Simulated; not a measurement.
# Se4Cu2O10, PBE: a self-consistent calculation at fixed positions

Program: an electronic-structure code (development build), plane waves with its own PAW datasets. The cell is a slab in vacuum. It was generated, and needn't be a real material.

## Input

Lengths are in Å, energies in eV and positions fractional. Keys for the starting density, mixing and convergence are left out.

```yaml
crystal:
  lattice:
    - [5.165352, 0.0, 0.0]
    - [-2.638824, -6.150706, 0.0]
    - [0.0, 0.0, 23.19356865]
  atoms:
    - { symbol: Se, position: [0.779166, 0.380011, 0.58235317] }
    - { symbol: Se, position: [0.035881, 0.856035, 0.6335191] }
    - { symbol: Se, position: [0.991315, 0.09976, 0.47476453] }
    - { symbol: Se, position: [0.731909, 0.587682, 0.42621245] }
    - { symbol: Cu, position: [0.471481, 0.937949, 0.3664809] }
    - { symbol: Cu, position: [0.381947, 0.721963, 0.52272684] }
    - { symbol: O, position: [0.686087, 0.605042, 0.60720618] }
    - { symbol: O, position: [0.064786, 0.85242, 0.4522644] }
    - { symbol: O, position: [0.960318, 0.310894, 0.63119875] }
    - { symbol: O, position: [0.256158, 0.90396, 0.58399028] }
    - { symbol: O, position: [0.821993, 0.140268, 0.42414615] }
    - { symbol: O, position: [0.51691, 0.544317, 0.47262071] }
    - { symbol: O, position: [0.021138, 0.454164, 0.53128345] }
    - { symbol: O, position: [0.381083, 0.220686, 0.36669065] }
    - { symbol: O, position: [0.755224, 0.998624, 0.52687951] }
    - { symbol: O, position: [0.565465, 0.69569, 0.37319896] }
kpoints:
  mp_grid: { grid: [4, 3, 1], shift: [0.5, 0.5, 0.0] }
magnetization:
  spin_polarized: false
scf:
  occupations: { method: fermi_dirac }
  lower_state_search: "off"
hamiltonian:
  pseudopotentials: { kind: paw }
  xc: pbe
efield:
  axis: 3
  dipole_correction: true
  amplitude: -0.171
basis:
  ecutwfc: 420
```

## Result

- Free energy: -40779.4976 eV per cell, -2548.7186 eV per atom (its zero depends on the PAW datasets)
- Energy extrapolated to zero smearing: -40779.2853 eV per cell
- Valence electrons: 162
- k-points at the start of the run: 6
- Spin: not polarised

Electrons near each atom are the smooth valence density's integral over a sphere (radii in Å: Se 1.40, Cu 1.40, O 0.95). The spheres may overlap, only waves up to 11 Å⁻¹ are summed, and the values aren't ionic charges.

| Atom | Electrons |
|---|---|
| Se 1 | 16.77 |
| Se 2 | 15.91 |
| Se 3 | 16.99 |
| Se 4 | 16.70 |
| Cu 5 | 18.26 |
| Cu 6 | 18.42 |
| O 7 | 5.58 |
| O 8 | 5.59 |
| O 9 | 5.70 |
| O 10 | 5.83 |
| O 11 | 5.87 |
| O 12 | 6.04 |
| O 13 | 5.80 |
| O 14 | 5.27 |
| O 15 | 5.77 |
| O 16 | 5.64 |

Long-wave Fourier components of the smooth valence density, as its integral over the cell times exp(-iG·r), in electrons:

| h k l | d, Å | Re | Im |
|---|---|---|---|
| 0 0 1 | 23.194 | -136 | -2.25 |
| 0 0 2 | 11.597 | 73.7 | 2.64 |
| 0 0 3 | 7.731 | -8.97 | -0.75 |
| 0 1 0 | 6.151 | 9.82 | 25.4 |
| 0 1 1 | 5.945 | -4.26 | -31.7 |
| 0 1 -1 | 5.945 | -5.65 | -10.3 |
| 0 0 4 | 5.798 | -27.1 | -1.91 |
| 0 1 2 | 5.434 | -6.76 | 26.2 |
| 0 1 -2 | 5.434 | -4.10 | -4.95 |
| 0 1 3 | 4.813 | 13.4 | -13.5 |
| 0 1 -3 | 4.813 | 10.7 | 11.7 |
| 1 -1 0 | 4.778 | -7.43 | 1.06 |
| 1 0 0 | 4.747 | -0.35 | 16.8 |
| 1 -1 1 | 4.680 | 14.2 | -7.81 |

This state isn't known to be the ground state.
